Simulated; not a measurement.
# Ag2Bi2Se4, r2SCAN: a self-consistent calculation at fixed positions

Program: an electronic-structure code (development build), plane waves with its own PAW datasets. The cell is disordered. It was generated, and needn't be a real material.

## Input

Lengths are in Å, energies in eV and positions fractional. Keys for the starting density, mixing and convergence are left out.

```yaml
crystal:
  lattice:
    - [6.390203, 0.159183, -0.775214]
    - [0.291598, 5.579014, 1.204139]
    - [0.7198, -0.344551, 6.175434]
  atoms:
    - { symbol: Ag, position: [0.45446, 0.078113, 0.031224] }
    - { symbol: Ag, position: [0.491835, 0.619293, 0.78408] }
    - { symbol: Bi, position: [0.945641, 0.811924, 0.886777] }
    - { symbol: Bi, position: [0.986826, 0.263846, 0.148482] }
    - { symbol: Se, position: [0.941563, 0.323385, 0.631372] }
    - { symbol: Se, position: [0.688291, 0.638115, 0.308971] }
    - { symbol: Se, position: [0.575871, 0.098965, 0.505499] }
    - { symbol: Se, position: [0.152343, 0.802202, 0.440877] }
kpoints:
  mp_grid: { grid: [3, 3, 3], shift: [0.5, 0.0, 0.5] }
magnetization:
  spin_polarized: false
scf:
  occupations: { method: gaussian, width: 0.0121 }
  lower_state_search: "off"
hamiltonian:
  pseudopotentials: { kind: paw }
  xc: r2scan
basis:
  ecutwfc: 500
```

## Result

- Free energy: -61939.0569 eV per cell, -7742.3821 eV per atom (its zero depends on the PAW datasets)
- Energy extrapolated to zero smearing: -61939.0568 eV per cell
- Valence electrons: 132
- k-points at the start of the run: 14
- Spin: not polarised

Electrons near each atom are the smooth valence density's integral over a sphere (radii in Å: Ag 1.40, Bi 1.40, Se 1.40). The spheres may overlap, only waves up to 11 Å⁻¹ are summed, and the values aren't ionic charges.

| Atom | Electrons |
|---|---|
| Ag 1 | 17.80 |
| Ag 2 | 17.79 |
| Bi 3 | 12.63 |
| Bi 4 | 12.64 |
| Se 5 | 14.77 |
| Se 6 | 14.74 |
| Se 7 | 14.66 |
| Se 8 | 14.76 |

Long-wave Fourier components of the smooth valence density, as the integral over the cell of the density times exp(-iG·r), in electrons:

| h k l | d, Å | Re | Im |
|---|---|---|---|
| 1 0 0 | 6.431 | -5.59 | 12.9 |
| 0 0 1 | 6.145 | -5.66 | 3.80 |
| 0 1 0 | 5.633 | 6.64 | 5.96 |
| 0 1 1 | 4.533 | 1.88 | -11.3 |
| 1 0 -1 | 4.475 | -7.83 | -1.02 |
| 1 0 1 | 4.412 | -3.74 | -8.47 |
| 1 1 0 | 4.349 | -3.48 | -16.0 |
| 1 -1 0 | 4.134 | -12.5 | -4.78 |
| 0 1 -1 | 3.854 | 8.68 | 4.21 |
| 1 1 1 | 3.759 | -18.4 | 14.3 |
| 1 -1 -1 | 3.653 | 29.4 | -2.55 |
| 1 1 -1 | 3.372 | -9.20 | -12.6 |
| 1 -1 1 | 3.244 | 2.73 | 0.89 |
| 2 0 0 | 3.215 | 42.1 | -4.94 |

This state isn't known to be the ground state.
